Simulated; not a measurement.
# C2NH6, a composed functional: a self-consistent calculation at fixed positions

Program: an electronic-structure code (development build), plane waves with its own PAW datasets. The system is an isolated atom, molecule or cluster in a periodic box.

## Input

Lengths are in Å, energies in eV and positions fractional. Keys for the starting density, mixing and convergence are left out.

```yaml
crystal:
  lattice:
    - [10.752959, 0.0, 0.0]
    - [0.0, 11.980122, 0.0]
    - [0.0, 0.0, 10.811435]
  atoms:
    - { symbol: C, position: [0.483278545, 0.607562453, 0.542221086], spin: 0.0 }
    - { symbol: C, position: [0.519066161, 0.486250562, 0.553427212], spin: 1.0 }
    - { symbol: "N", position: [0.456306728, 0.421350582, 0.454688713], spin: 0.0 }
    - { symbol: H, position: [0.381998318, 0.610617346, 0.519498924], spin: 0.0 }
    - { symbol: H, position: [0.53002164, 0.64661498, 0.470990812], spin: 0.0 }
    - { symbol: H, position: [0.497230275, 0.653061749, 0.629929761], spin: 0.0 }
    - { symbol: H, position: [0.618001682, 0.47922961, 0.542376123], spin: 0.0 }
    - { symbol: H, position: [0.484021784, 0.460120458, 0.370070239], spin: 0.0 }
    - { symbol: H, position: [0.496182996, 0.346938251, 0.457650458], spin: 0.0 }
kpoints:
  mp_grid: { grid: [1, 1, 1], shift: [0.0, 0.0, 0.0] }
magnetization:
  spin_polarized: true
scf:
  occupations: { method: gaussian, width: 0.0776 }
hamiltonian:
  pseudopotentials: { kind: paw }
  xc: { exchange: { rpw86: 0.46, rpbe: 0.54 }, correlation: lyp }
basis:
  ecutwfc: 420
```

## Result

- Free energy: -989.3281 eV per cell, -109.9253 eV per atom (its zero depends on the PAW datasets)
- Energy extrapolated to zero smearing: -989.3281 eV per cell
- Valence electrons: 19
- k-points at the start of the run: 1
- Spin: collinear
- Total spin moment of the cell: about 1.0 μB

Electrons near each atom are the smooth valence density's integral over a sphere (radii in Å: C 1.06, N 1.02, H 0.66). The spheres may overlap, only waves up to 11 Å⁻¹ are summed, and the values aren't ionic charges. The spin moments are the program's own, from other spheres that don't overlap.

| Atom | Electrons | Spin moment, μB |
|---|---|---|
| C 1 | 4.67 | 0.00 |
| C 2 | 4.34 | 0.16 |
| N 3 | 5.39 | 0.02 |
| H 4 | 0.85 | 0.00 |
| H 5 | 0.95 | 0.02 |
| H 6 | 0.86 | 0.01 |
| H 7 | 0.91 | 0.02 |
| H 8 | 0.88 | 0.02 |
| H 9 | 1.03 | 0.00 |

Long-wave Fourier components of the smooth valence density, as its integral over the cell times exp(-iG·r), in electrons:

| h k l | d, Å | Re | Im |
|---|---|---|---|
| 0 1 0 | 11.980 | -15.5 | 0.76 |
| 0 0 1 | 10.811 | -17.1 | 0.94 |
| 1 0 0 | 10.753 | -17.5 | -1.36 |
| 0 1 1 | 8.026 | 12.0 | -1.32 |
| 0 1 -1 | 8.026 | 15.9 | 0.09 |
| 1 1 0 | 8.002 | 14.2 | 0.27 |
| 1 -1 0 | 8.002 | 14.3 | 1.66 |
| 1 0 1 | 7.624 | 15.1 | 0.40 |
| 1 0 -1 | 7.624 | 16.2 | 2.11 |
| 1 1 1 | 6.432 | -10.4 | 0.67 |
| 1 1 -1 | 6.432 | -15.1 | -1.34 |
| 1 -1 1 | 6.432 | -14.1 | -1.20 |
| 1 -1 -1 | 6.432 | -11.6 | -1.69 |
| 0 2 0 | 5.990 | 7.64 | -0.01 |

This state isn't known to be the ground state.
